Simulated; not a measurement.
# MoO3Y, r2SCAN: a self-consistent calculation at fixed positions

Program: an electronic-structure code (development build), plane waves with its own PAW datasets. The cell is a known structure type with other elements put in, at an estimated volume. It was generated, and needn't be a real material.

## Input

Lengths are in Å, energies in eV and positions fractional. Keys for the starting density, mixing and convergence are left out.

```yaml
crystal:
  lattice:
    - [4.1631827, 0.0, 0.0]
    - [0.0, 4.1631827, 0.0]
    - [0.0, 0.0, 4.1631827]
  atoms:
    - { symbol: Mo, position: [0.0, 0.0, 0.0], spin: 3.0 }
    - { symbol: O, position: [0.5, 0.0, 0.0] }
    - { symbol: O, position: [0.0, 0.5, 0.0] }
    - { symbol: O, position: [0.0, 0.0, 0.5] }
    - { symbol: "Y", position: [0.5, 0.5, 0.5] }
kpoints:
  mp_grid: { grid: [4, 4, 4], shift: [0.0, 0.0, 0.0] }
magnetization:
  spin_polarized: true
scf:
  occupations: { method: gaussian, width: 0.0496 }
hamiltonian:
  pseudopotentials: { kind: paw }
  xc: r2scan
basis:
  ecutwfc: 500
```

## Result

- Free energy: -10536.0808 eV per cell, -2107.2162 eV per atom (its zero depends on the PAW datasets)
- Energy extrapolated to zero smearing: -10536.0795 eV per cell
- Valence electrons: 43
- k-points at the start of the run: 10
- Spin: collinear
- Total spin moment of the cell: about 2.7 μB

Electrons near each atom are the smooth valence density's integral over a sphere (radii in Å: Mo 1.40, O 0.95, Y 1.40). The spheres may overlap, only waves up to 11 Å⁻¹ are summed, and the values aren't ionic charges. The spin moments are the program's own, from other spheres that don't overlap.

| Atom | Electrons | Spin moment, μB |
|---|---|---|
| Mo 1 | 12.88 | 1.41 |
| O 2 | 5.69 | 0.08 |
| O 3 | 5.69 | 0.08 |
| O 4 | 5.69 | 0.08 |
| Y 5 | 8.46 | 0.09 |

Long-wave Fourier components of the smooth valence density, as its integral over the cell times exp(-iG·r), in electrons:

| h k l | d, Å | Re | Im |
|---|---|---|---|
| 0 0 1 | 4.163 | 8.30 | 0.00 |
| 0 1 0 | 4.163 | 8.30 | 0.00 |
| 1 0 0 | 4.163 | 8.30 | 0.00 |
| 0 1 1 | 2.944 | 8.04 | 0.00 |
| 0 1 -1 | 2.944 | 8.04 | 0.00 |
| 1 0 1 | 2.944 | 8.04 | 0.00 |
| 1 0 -1 | 2.944 | 8.04 | 0.00 |
| 1 1 0 | 2.944 | 8.04 | 0.00 |
| 1 -1 0 | 2.944 | 8.04 | 0.00 |
| 1 1 1 | 2.404 | -9.30 | 0.00 |
| 1 1 -1 | 2.404 | -9.30 | 0.00 |
| 1 -1 1 | 2.404 | -9.30 | 0.00 |
| 1 -1 -1 | 2.404 | -9.30 | 0.00 |
| 0 0 2 | 2.082 | 17.3 | 0.00 |

This state isn't known to be the ground state.
